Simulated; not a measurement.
# Na, r2SCAN: a self-consistent calculation at fixed positions

Program: an electronic-structure code (development build), plane waves with its own PAW datasets. The cell is a known structure type with other elements put in, at an estimated volume. It was generated, and needn't be a real material.

## Input

Lengths are in Å, energies in eV and positions fractional. Keys for the starting density, mixing and convergence are left out.

```yaml
crystal:
  lattice:
    - [-1.967813, 1.967813, 1.967813]
    - [1.967813, -1.967813, 1.967813]
    - [1.967813, 1.967813, -1.967813]
  atoms:
    - { symbol: Na, position: [0.0, 0.0, 0.0] }
kpoints:
  mp_grid: { grid: [6, 6, 6], shift: [0.0, 0.0, 0.0] }
magnetization:
  spin_polarized: false
scf:
  occupations: { method: fermi_dirac, width: 0.0279 }
  lower_state_search: "off"
hamiltonian:
  pseudopotentials: { kind: paw }
  xc: r2scan
basis:
  ecutwfc: 500
```

## Result

- Free energy: -1488.5276 eV per cell, -1488.5276 eV per atom (its zero depends on the PAW datasets)
- Energy extrapolated to zero smearing: -1488.5234 eV per cell
- Valence electrons: 9
- k-points at the start of the run: 16
- Spin: not polarised

Electrons near each atom are the smooth valence density's integral over a sphere (radii in Å: Na 1.40). The spheres may overlap, only waves up to 11 Å⁻¹ are summed, and the values aren't ionic charges.

| Atom | Electrons |
|---|---|
| Na 1 | 8.27 |

Long-wave Fourier components of the smooth valence density, as its integral over the cell times exp(-iG·r), in electrons:

| h k l | d, Å | Re | Im |
|---|---|---|---|
| 1 0 -1 | 2.783 | 6.42 | 0.00 |
| 1 -1 0 | 2.783 | 6.42 | 0.00 |
| 0 0 1 | 2.783 | 6.42 | 0.00 |
| 0 1 0 | 2.783 | 6.42 | 0.00 |
| 0 1 -1 | 2.783 | 6.42 | 0.00 |
| 1 0 0 | 2.783 | 6.42 | 0.00 |
| 1 -1 -1 | 1.968 | 5.29 | 0.00 |
| 1 1 -1 | 1.968 | 5.29 | 0.00 |
| 1 -1 1 | 1.968 | 5.29 | 0.00 |
| 1 0 -2 | 1.607 | 4.36 | 0.00 |
| 1 -2 0 | 1.607 | 4.36 | 0.00 |
| 2 0 -1 | 1.607 | 4.36 | 0.00 |
| 2 -1 -1 | 1.607 | 4.36 | 0.00 |
| 0 1 1 | 1.607 | 4.36 | 0.00 |

This state isn't known to be the ground state.
